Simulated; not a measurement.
# TbS2Rb, a composed functional: a self-consistent calculation at fixed positions

Program: an electronic-structure code (development build), plane waves with its own PAW datasets. The cell is a known structure type with other elements put in, at an estimated volume. It was generated, and needn't be a real material.

## Input

Lengths are in Å, energies in eV and positions fractional. Keys for the starting density, mixing and convergence are left out.

```yaml
crystal:
  lattice:
    - [2.03523998, 3.52513785, 0.0]
    - [-2.03523998, 3.52513785, 0.0]
    - [-2.03523998, 1.17504294, 7.52733018]
  atoms:
    - { symbol: Tb, position: [0.5, 0.0, 0.5] }
    - { symbol: S, position: [0.2319, 0.5362, 0.6957] }
    - { symbol: S, position: [0.7681, 0.4638, 0.3043] }
    - { symbol: Rb, position: [0.0, 0.0, 0.0] }
kpoints:
  mp_grid: { grid: [5, 5, 3], shift: [0.0, 0.0, 0.0] }
magnetization:
  spin_polarized: false
scf:
  occupations: { method: fermi_dirac }
  lower_state_search: "off"
hamiltonian:
  pseudopotentials: { kind: paw }
  xc: { exchange: { rpw86: 0.32, slater: 0.68 }, correlation: pbe }
basis:
  ecutwfc: 420
```

## Result

- Free energy: -14703.5258 eV per cell, -3675.8814 eV per atom (its zero depends on the PAW datasets)
- Energy extrapolated to zero smearing: -14703.1169 eV per cell
- Valence electrons: 40
- k-points at the start of the run: 24
- Spin: not polarised

Electrons near each atom are the smooth valence density's integral over a sphere (radii in Å: Tb 1.40, S 1.32, Rb 1.40). The spheres may overlap, only waves up to 11 Å⁻¹ are summed, and the values aren't ionic charges.

| Atom | Electrons |
|---|---|
| Tb 1 | 16.82 |
| S 2 | 5.29 |
| S 3 | 5.29 |
| Rb 4 | 7.47 |

Long-wave Fourier components of the smooth valence density, as its integral over the cell times exp(-iG·r), in electrons:

| h k l | d, Å | Re | Im |
|---|---|---|---|
| 0 0 1 | 7.527 | -13.1 | 0.00 |
| 0 0 2 | 3.764 | 13.0 | 0.00 |
| 0 1 1 | 3.483 | -7.09 | 0.00 |
| 1 0 0 | 3.483 | -7.09 | 0.00 |
| 1 1 0 | 3.483 | -7.09 | 0.00 |
| 0 1 0 | 3.365 | 11.1 | 0.00 |
| 1 0 -1 | 3.365 | 11.1 | 0.00 |
| 1 1 1 | 3.365 | 11.1 | 0.00 |
| 0 1 2 | 2.990 | 20.4 | 0.00 |
| 1 0 1 | 2.990 | 20.4 | 0.00 |
| 1 1 -1 | 2.990 | 20.4 | 0.00 |
| 0 1 -1 | 2.779 | -4.72 | 0.00 |
| 1 0 -2 | 2.779 | -4.72 | 0.00 |
| 1 1 2 | 2.779 | -4.72 | 0.00 |

This state isn't known to be the ground state.
